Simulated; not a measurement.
# Co2Si2Ca, a composed functional +U: a self-consistent calculation at fixed positions

Program: an electronic-structure code (development build), plane waves with its own PAW datasets. The cell is a crystal's, with a point defect. It was generated, and needn't be a real material.

## Input

Lengths are in Å, energies in eV and positions fractional. Keys for the starting density, mixing and convergence are left out.

```yaml
crystal:
  lattice:
    - [-0.097727, 3.933264, 0.125679]
    - [3.834201, -0.097727, -0.09741]
    - [1.988794, 1.762224, -4.905222]
  atoms:
    - { symbol: Co, position: [0.339115, 0.345209, 0.279371] }
    - { symbol: Si, position: [0.631875, 0.715946, 0.737211] }
    - { symbol: Ca, position: [0.012209, 0.98553, 0.01133] }
    - { symbol: Co, position: [0.715125, 0.209935, 0.521799] }
    - { symbol: Si, position: [0.243797, 0.732416, 0.513535] }
kpoints:
  mp_grid: { grid: [5, 5, 4], shift: [0.5, 0.0, 0.5] }
magnetization:
  spin_polarized: false
scf:
  occupations: { method: fermi_dirac, width: 0.0101 }
  lower_state_search: "off"
hamiltonian:
  pseudopotentials: { kind: paw }
  xc: { exchange: { pbe: 0.82, rpbe: 0.18 }, correlation: pbesol }
  hubbard:
    projectors: all-electron-ortho-atomic
    sites: [{ species: Co, l: d, u_eff: 3.51 }]
basis:
  ecutwfc: 420
```

## Result

- Free energy: -13355.7205 eV per cell, -2671.1441 eV per atom (its zero depends on the PAW datasets)
- Energy extrapolated to zero smearing: -13355.7201 eV per cell
- Valence electrons: 52
- k-points at the start of the run: 50
- Spin: not polarised

Electrons near each atom are the smooth valence density's integral over a sphere (radii in Å: Co 1.39, Si 1.40, Ca 1.40). The spheres may overlap, only waves up to 11 Å⁻¹ are summed, and the values aren't ionic charges.

| Atom | Electrons |
|---|---|
| Co 1 | 17.14 |
| Si 2 | 4.88 |
| Ca 3 | 8.61 |
| Co 4 | 17.48 |
| Si 5 | 3.89 |

Eigenvalues of the Hubbard occupation matrices (for one spin):

- Co 1 3d: 0.74 0.77 0.85 0.86 0.91
- Co 4 3d: 0.73 0.82 0.86 0.87 0.87

Long-wave Fourier components of the smooth valence density, as its integral over the cell times exp(-iG·r), in electrons:

| h k l | d, Å | Re | Im |
|---|---|---|---|
| 0 0 1 | 4.908 | -12.7 | -10.6 |
| 1 0 0 | 3.724 | -5.01 | 0.83 |
| 0 1 1 | 3.625 | -6.51 | 21.5 |
| 1 0 1 | 3.568 | -3.70 | -4.94 |
| 0 1 0 | 3.510 | 1.66 | -20.8 |
| 1 -1 0 | 2.808 | 5.05 | 0.62 |
| 1 1 1 | 2.676 | 5.26 | -2.03 |
| 1 0 -1 | 2.593 | 20.4 | -14.2 |
| 0 1 2 | 2.547 | 14.4 | -5.27 |
| 1 -1 -1 | 2.525 | 14.6 | 11.4 |
| 0 0 2 | 2.454 | 4.88 | 0.10 |
| 1 0 2 | 2.440 | 14.5 | 16.2 |
| 0 1 -1 | 2.430 | 11.0 | 6.15 |
| 1 1 0 | 2.358 | 9.89 | 14.9 |

This state isn't known to be the ground state.
